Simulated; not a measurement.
# Au2P2Na4, a composed functional: a self-consistent calculation at fixed positions

Program: an electronic-structure code (development build), plane waves with its own PAW datasets. The cell is a known structure type with other elements put in, then strained and with its atoms displaced. It was generated, and needn't be a real material. It carries a charge of -1 e.

## Input

Lengths are in Å, energies in eV and positions fractional. Keys for the starting density, mixing and convergence are left out.

```yaml
crystal:
  lattice:
    - [4.40822, 3.531843, 0.002736]
    - [4.385537, -3.503668, -0.036325]
    - [0.020533, -0.02966, -5.421259]
  atoms:
    - { symbol: Au, position: [0.516123, 0.498035, 0.003613] }
    - { symbol: Au, position: [0.486849, 0.499937, 0.489739] }
    - { symbol: P, position: [0.240292, 0.769665, 0.777929] }
    - { symbol: P, position: [0.767025, 0.240691, 0.216945] }
    - { symbol: Na, position: [0.672833, 0.958298, 0.764403] }
    - { symbol: Na, position: [0.322938, 0.049844, 0.252476] }
    - { symbol: Na, position: [0.968361, 0.692657, 0.243995] }
    - { symbol: Na, position: [0.03523, 0.352722, 0.771449] }
kpoints:
  mp_grid: { grid: [2, 2, 3], shift: [0, 0, 0] }
magnetization:
  spin_polarized: false
scf:
  occupations: { method: fermi_dirac }
hamiltonian:
  pseudopotentials: { kind: paw }
  xc:
    exchange: pbe
    correlation: pbe
    exx: { coeff: 0.151, omega: 0.135 }
total_charge: -1
basis:
  ecutwfc: 420
```

## Result

The hybrid ran on the mesh above. Its free energy and density were then corrected to a 3×4×4 mesh, by adding the change that a PBE run showed between the two meshes.

- Free energy: -33754.3621 eV per cell, -4219.2953 eV per atom (its zero depends on the PAW datasets)
- Valence electrons: 85
- k-points at the start of the run: 8
- Spin: not polarised

Electrons near each atom are the smooth valence density's integral over a sphere (radii in Å: Au 1.40, P 1.39, Na 1.40). The spheres may overlap, only waves up to 11 Å⁻¹ are summed, and the values aren't ionic charges.

| Atom | Electrons |
|---|---|
| Au 1 | 18.41 |
| Au 2 | 18.09 |
| P 3 | 4.81 |
| P 4 | 5.06 |
| Na 5 | 8.33 |
| Na 6 | 8.32 |
| Na 7 | 8.32 |
| Na 8 | 8.34 |

Long-wave Fourier components of the smooth valence density, as the integral over the cell of the density times exp(-iG·r), in electrons:

| h k l | d, Å | Re | Im |
|---|---|---|---|
| 1 0 0 | 5.511 | -23.5 | 0.00 |
| 0 1 0 | 5.476 | -24.2 | 0.46 |
| 0 0 1 | 5.421 | 3.42 | -1.48 |
| 1 1 0 | 4.397 | 16.2 | 1.21 |
| 0 1 1 | 3.878 | 2.94 | -0.84 |
| 1 0 -1 | 3.872 | 5.59 | 2.38 |
| 1 0 1 | 3.857 | -3.41 | 4.06 |
| 0 1 -1 | 3.827 | -3.09 | -0.26 |
| 1 -1 0 | 3.518 | 14.8 | -1.09 |
| 1 1 1 | 3.428 | 0.03 | -4.67 |
| 1 1 -1 | 3.402 | -0.71 | 0.43 |
| 1 -1 -1 | 2.966 | 23.3 | 2.13 |
| 1 -1 1 | 2.936 | -25.6 | -4.15 |
| 2 0 0 | 2.755 | 22.5 | -0.74 |

This state isn't known to be the ground state.
